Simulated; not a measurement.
# Al4Cu2Mg2, r2SCAN: a self-consistent calculation at fixed positions

Program: an electronic-structure code (development build), plane waves with its own PAW datasets. The cell matches entry 7222567 of the Crystallography Open Database, at 0.981 times its volume per atom.

## Input

Lengths are in Å, energies in eV and positions fractional. Keys for the starting density, mixing and convergence are left out.

```yaml
crystal:
  lattice:
    - [3.985633, 0.0, 0.0]
    - [1.992816, -4.602169, 0.0]
    - [0.0, 0.0, -7.077357]
  atoms:
    - { symbol: Al, position: [0.35577, 0.28846, 0.9444] }
    - { symbol: Al, position: [0.64423, 0.71154, 0.4444] }
    - { symbol: Al, position: [0.64423, 0.71154, 0.0556] }
    - { symbol: Al, position: [0.35577, 0.28846, 0.5556] }
    - { symbol: Cu, position: [0.78008, 0.43984, 0.75] }
    - { symbol: Cu, position: [0.21992, 0.56016, 0.25] }
    - { symbol: Mg, position: [0.0651, 0.8698, 0.75] }
    - { symbol: Mg, position: [0.9349, 0.1302, 0.25] }
kpoints:
  mp_grid: { grid: [5, 4, 3], shift: [0.0, 0.5, 0.5] }
magnetization:
  spin_polarized: false
scf:
  occupations: { method: fermi_dirac, width: 0.0577 }
  lower_state_search: "off"
hamiltonian:
  pseudopotentials: { kind: paw }
  xc: r2scan
basis:
  ecutwfc: 500
```

## Result

- Free energy: -19278.4259 eV per cell, -2409.8032 eV per atom (its zero depends on the PAW datasets)
- Energy extrapolated to zero smearing: -19278.4113 eV per cell
- Valence electrons: 70
- k-points at the start of the run: 20
- Spin: not polarised

Electrons near each atom are the smooth valence density's integral over a sphere (radii in Å: Al 1.40, Cu 1.40, Mg 1.40). The spheres may overlap, only waves up to 11 Å⁻¹ are summed, and the values aren't ionic charges.

| Atom | Electrons |
|---|---|
| Al 1 | 2.21 |
| Al 2 | 2.21 |
| Al 3 | 2.21 |
| Al 4 | 2.21 |
| Cu 5 | 18.92 |
| Cu 6 | 18.92 |
| Mg 7 | 8.95 |
| Mg 8 | 8.95 |

Long-wave Fourier components of the smooth valence density, as its integral over the cell times exp(-iG·r), in electrons:

| h k l | d, Å | Re | Im |
|---|---|---|---|
| 0 1 0 | 4.602 | -21.4 | 0.00 |
| 0 1 1 | 3.858 | 1.90 | 0.00 |
| 0 1 -1 | 3.858 | -1.90 | 0.00 |
| 1 0 0 | 3.658 | 17.6 | 0.00 |
| 1 1 0 | 3.658 | 17.6 | 0.00 |
| 0 0 2 | 3.539 | -43.7 | 0.00 |
| 1 0 1 | 3.249 | -23.1 | 0.00 |
| 1 0 -1 | 3.249 | 23.1 | 0.00 |
| 1 1 1 | 3.249 | 23.1 | 0.00 |
| 1 1 -1 | 3.249 | -23.1 | 0.00 |
| 0 1 2 | 2.805 | 16.6 | 0.00 |
| 0 1 -2 | 2.805 | 16.6 | 0.00 |
| 1 0 2 | 2.543 | -17.3 | 0.00 |
| 1 0 -2 | 2.543 | -17.3 | 0.00 |

This state isn't known to be the ground state.
